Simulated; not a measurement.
# Tl3Lu, r2SCAN: a self-consistent calculation at fixed positions

Program: an electronic-structure code (development build), plane waves with its own PAW datasets. The cell is a crystal's, with a point defect. It was generated, and needn't be a real material.

## Input

Lengths are in Å, energies in eV and positions fractional. Keys for the starting density, mixing and convergence are left out.

```yaml
crystal:
  lattice:
    - [4.637234, -0.006938, 0.015478]
    - [-0.006938, 4.640535, -0.002953]
    - [0.015478, -0.002953, 4.643043]
  atoms:
    - { symbol: Tl, position: [0.039356, 0.0193, 0.963933] }
    - { symbol: Lu, position: [0.013852, 0.49444, 0.497692] }
    - { symbol: Tl, position: [0.547621, 0.982779, 0.512532] }
    - { symbol: Tl, position: [0.482627, 0.488724, 0.025779] }
kpoints:
  mp_grid: { grid: [4, 4, 4], shift: [0.0, 0.0, 0.5] }
magnetization:
  spin_polarized: false
scf:
  occupations: { method: fermi_dirac }
  lower_state_search: "off"
hamiltonian:
  pseudopotentials: { kind: paw }
  xc: r2scan
basis:
  ecutwfc: 500
```

## Result

- Free energy: -49120.0124 eV per cell, -12280.0031 eV per atom (its zero depends on the PAW datasets)
- Energy extrapolated to zero smearing: -49119.9868 eV per cell
- Valence electrons: 64
- k-points at the start of the run: 32
- Spin: not polarised

Electrons near each atom are the smooth valence density's integral over a sphere (radii in Å: Tl 1.40, Lu 1.40). The spheres may overlap, only waves up to 11 Å⁻¹ are summed, and the values aren't ionic charges.

| Atom | Electrons |
|---|---|
| Tl 1 | 11.41 |
| Lu 2 | 22.78 |
| Tl 3 | 11.39 |
| Tl 4 | 11.40 |

Long-wave Fourier components of the smooth valence density, as its integral over the cell times exp(-iG·r), in electrons:

| h k l | d, Å | Re | Im |
|---|---|---|---|
| 0 0 1 | 4.643 | -11.4 | 1.08 |
| 0 1 0 | 4.641 | -11.1 | -1.54 |
| 1 0 0 | 4.637 | 11.1 | -2.37 |
| 1 0 1 | 3.292 | -10.8 | -1.25 |
| 1 -1 0 | 3.285 | -9.62 | 4.54 |
| 0 1 -1 | 3.284 | 10.2 | -5.37 |
| 0 1 1 | 3.280 | 10.3 | 2.15 |
| 1 1 0 | 3.275 | -10.8 | 0.99 |
| 1 0 -1 | 3.270 | -11.0 | -5.32 |
| 1 -1 1 | 2.689 | 33.3 | -4.70 |
| 1 1 1 | 2.681 | 33.8 | -2.96 |
| 1 -1 -1 | 2.675 | 33.0 | -5.00 |
| 1 1 -1 | 2.672 | 32.5 | -3.09 |
| 0 0 2 | 2.321 | 28.3 | 0.21 |

This state isn't known to be the ground state.
